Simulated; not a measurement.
# C2H4Cl2F2, r2SCAN: a self-consistent calculation at fixed positions

Program: an electronic-structure code (development build), plane waves with its own PAW datasets. The cell is strained, with displaced atoms. It was generated, and needn't be a real material.

## Input

Lengths are in Å, energies in eV and positions fractional. Keys for the starting density, mixing and convergence are left out.

```yaml
crystal:
  lattice:
    - [6.807554, -0.017156, -0.003272]
    - [-0.010515, 4.137072, 0.016612]
    - [-1.580086, 0.023078, 4.746192]
  atoms:
    - { symbol: C, position: [0.19226, 0.832438, 0.33767] }
    - { symbol: C, position: [0.825007, 0.3704, 0.663843] }
    - { symbol: H, position: [0.159025, 0.613993, 0.300717] }
    - { symbol: H, position: [0.846592, 0.124519, 0.697092] }
    - { symbol: H, position: [0.262273, 0.900335, 0.554676] }
    - { symbol: H, position: [0.738376, 0.405647, 0.423452] }
    - { symbol: Cl, position: [0.378186, 0.978389, 0.194391] }
    - { symbol: Cl, position: [0.625481, 0.499659, 0.83099] }
    - { symbol: F, position: [0.003356, 0.031226, 0.272333] }
    - { symbol: F, position: [0.979287, 0.568489, 0.733417] }
kpoints:
  mp_grid: { grid: [3, 4, 4], shift: [0.0, 0.5, 0.5] }
magnetization:
  spin_polarized: false
scf:
  occupations: { method: fermi_dirac, width: 0.0208 }
  lower_state_search: "off"
hamiltonian:
  pseudopotentials: { kind: paw }
  xc: r2scan
basis:
  ecutwfc: 500
```

## Result

- Free energy: -4353.2851 eV per cell, -435.3285 eV per atom (its zero depends on the PAW datasets)
- Energy extrapolated to zero smearing: -4353.2851 eV per cell
- Valence electrons: 40
- k-points at the start of the run: 24
- Spin: not polarised

Electrons near each atom are the smooth valence density's integral over a sphere (radii in Å: C 1.06, H 0.66, Cl 1.28, F 0.96). The spheres may overlap, only waves up to 11 Å⁻¹ are summed, and the values aren't ionic charges.

| Atom | Electrons |
|---|---|
| C 1 | 4.67 |
| C 2 | 4.94 |
| H 3 | 1.10 |
| H 4 | 0.96 |
| H 5 | 0.91 |
| H 6 | 0.80 |
| Cl 7 | 6.38 |
| Cl 8 | 6.26 |
| F 9 | 6.76 |
| F 10 | 6.93 |

Long-wave Fourier components of the smooth valence density, as its integral over the cell times exp(-iG·r), in electrons:

| h k l | d, Å | Re | Im |
|---|---|---|---|
| 1 0 0 | 6.458 | 8.21 | 0.69 |
| 0 0 1 | 4.745 | -2.37 | -0.44 |
| 1 0 -1 | 4.577 | 6.82 | 0.17 |
| 0 1 0 | 4.137 | -0.17 | 2.39 |
| 1 -1 0 | 3.487 | -5.26 | -10.3 |
| 1 1 0 | 3.480 | 5.58 | -8.74 |
| 1 0 1 | 3.351 | -15.0 | 0.86 |
| 2 0 0 | 3.229 | 6.01 | 1.55 |
| 2 0 -1 | 3.178 | 0.47 | -0.95 |
| 0 1 1 | 3.131 | 0.28 | -18.0 |
| 0 1 -1 | 3.106 | -1.38 | 17.6 |
| 1 -1 -1 | 3.083 | 0.23 | 5.28 |
| 1 1 -1 | 3.055 | -1.04 | 6.75 |
| 1 1 1 | 2.610 | -3.31 | -6.74 |

This state isn't known to be the ground state.
